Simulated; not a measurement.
# Co4C4O12, PBE +U: a self-consistent calculation at fixed positions

Program: an electronic-structure code (development build), plane waves with its own PAW datasets. The cell matches entry 9000101 of the Crystallography Open Database, at 1.038 times its volume per atom.

## Input

Lengths are in Å, energies in eV and positions fractional. Keys for the starting density, mixing and convergence are left out.

```yaml
crystal:
  lattice:
    - [0.0, 2.72314621, 10.09727741]
    - [-2.35830966, -1.3615731, 10.09727741]
    - [2.35830966, -1.3615731, 10.09727741]
  atoms:
    - { symbol: Co, position: [0.0, 0.0, 0.0] }
    - { symbol: Co, position: [0.5, 0.5, 0.5] }
    - { symbol: Co, position: [0.25, 0.25, 0.25] }
    - { symbol: Co, position: [0.75, 0.75, 0.75] }
    - { symbol: C, position: [0.125, 0.125, 0.125] }
    - { symbol: C, position: [0.625, 0.625, 0.625] }
    - { symbol: C, position: [0.375, 0.375, 0.375] }
    - { symbol: C, position: [0.875, 0.875, 0.875] }
    - { symbol: O, position: [0.125, 0.8489, 0.4011] }
    - { symbol: O, position: [0.625, 0.3489, 0.9011] }
    - { symbol: O, position: [0.4011, 0.125, 0.8489] }
    - { symbol: O, position: [0.9011, 0.625, 0.3489] }
    - { symbol: O, position: [0.3489, 0.9011, 0.625] }
    - { symbol: O, position: [0.8489, 0.4011, 0.125] }
    - { symbol: O, position: [0.375, 0.6511, 0.0989] }
    - { symbol: O, position: [0.875, 0.1511, 0.5989] }
    - { symbol: O, position: [0.0989, 0.375, 0.6511] }
    - { symbol: O, position: [0.5989, 0.875, 0.1511] }
    - { symbol: O, position: [0.1511, 0.5989, 0.875] }
    - { symbol: O, position: [0.6511, 0.0989, 0.375] }
kpoints:
  mp_grid: { grid: [5, 5, 5], shift: [0.5, 0.5, 0.5] }
magnetization:
  spin_polarized: true
scf:
  occupations: { method: gaussian, width: 0.016 }
hamiltonian:
  pseudopotentials: { kind: paw }
  xc: pbe
  hubbard:
    projectors: all-electron-ortho-atomic
    sites: [{ species: Co, l: d, u: 4.58, j: 0.6 }]
basis:
  ecutwfc: 420
```

## Result

- Free energy: -28308.1306 eV per cell, -1415.4065 eV per atom (its zero depends on the PAW datasets)
- Energy extrapolated to zero smearing: -28308.1306 eV per cell
- Valence electrons: 156
- k-points at the start of the run: 63 (the crystal's symmetry wasn't imposed)
- Spin: collinear
- Total spin moment of the cell: about 0.0 μB

Electrons near each atom are the smooth valence density's integral over a sphere (radii in Å: Co 1.39, C 1.06, O 0.95). The spheres may overlap, only waves up to 11 Å⁻¹ are summed, and the values aren't ionic charges. The spin moments are the program's own, from other spheres that don't overlap.

| Atom | Electrons | Spin moment, μB |
|---|---|---|
| Co 1 | 16.23 | -2.63 |
| Co 2 | 16.23 | -2.63 |
| Co 3 | 16.23 | 2.63 |
| Co 4 | 16.23 | 2.63 |
| C 5 | 5.76 | 0.00 |
| C 6 | 5.76 | 0.00 |
| C 7 | 5.76 | 0.00 |
| C 8 | 5.76 | 0.00 |
| O 9 | 5.96 | 0.00 |
| O 10 | 5.96 | 0.00 |
| O 11 | 5.96 | 0.00 |
| O 12 | 5.96 | 0.00 |
| O 13 | 5.96 | 0.00 |
| O 14 | 5.96 | 0.00 |
| O 15 | 5.96 | 0.00 |
| O 16 | 5.96 | 0.00 |
| O 17 | 5.96 | 0.00 |
| O 18 | 5.96 | 0.00 |
| O 19 | 5.96 | 0.00 |
| O 20 | 5.96 | 0.00 |

Long-wave Fourier components of the smooth valence density, as its integral over the cell times exp(-iG·r), in electrons:

| h k l | d, Å | Re | Im |
|---|---|---|---|
| 2 1 1 | 3.595 | 30.9 | 0.00 |
| 1 1 2 | 3.595 | 30.9 | 0.00 |
| 1 2 1 | 3.595 | 30.9 | 0.00 |
| 2 3 3 | 2.777 | 66.3 | 0.00 |
| 3 2 3 | 2.777 | 66.3 | 0.00 |
| 3 3 2 | 2.777 | 66.3 | 0.00 |
| 4 4 4 | 2.524 | -8.36 | 0.00 |
| 1 0 -1 | 2.358 | 30.2 | 0.00 |
| 1 -1 0 | 2.358 | 30.2 | 0.00 |
| 0 1 -1 | 2.358 | 30.2 | 0.00 |
| 3 1 2 | 2.137 | 30.2 | 0.00 |
| 3 2 1 | 2.137 | -30.2 | 0.00 |
| 1 2 3 | 2.137 | 30.2 | 0.00 |
| 1 3 2 | 2.137 | -30.2 | 0.00 |

This state isn't known to be the ground state.
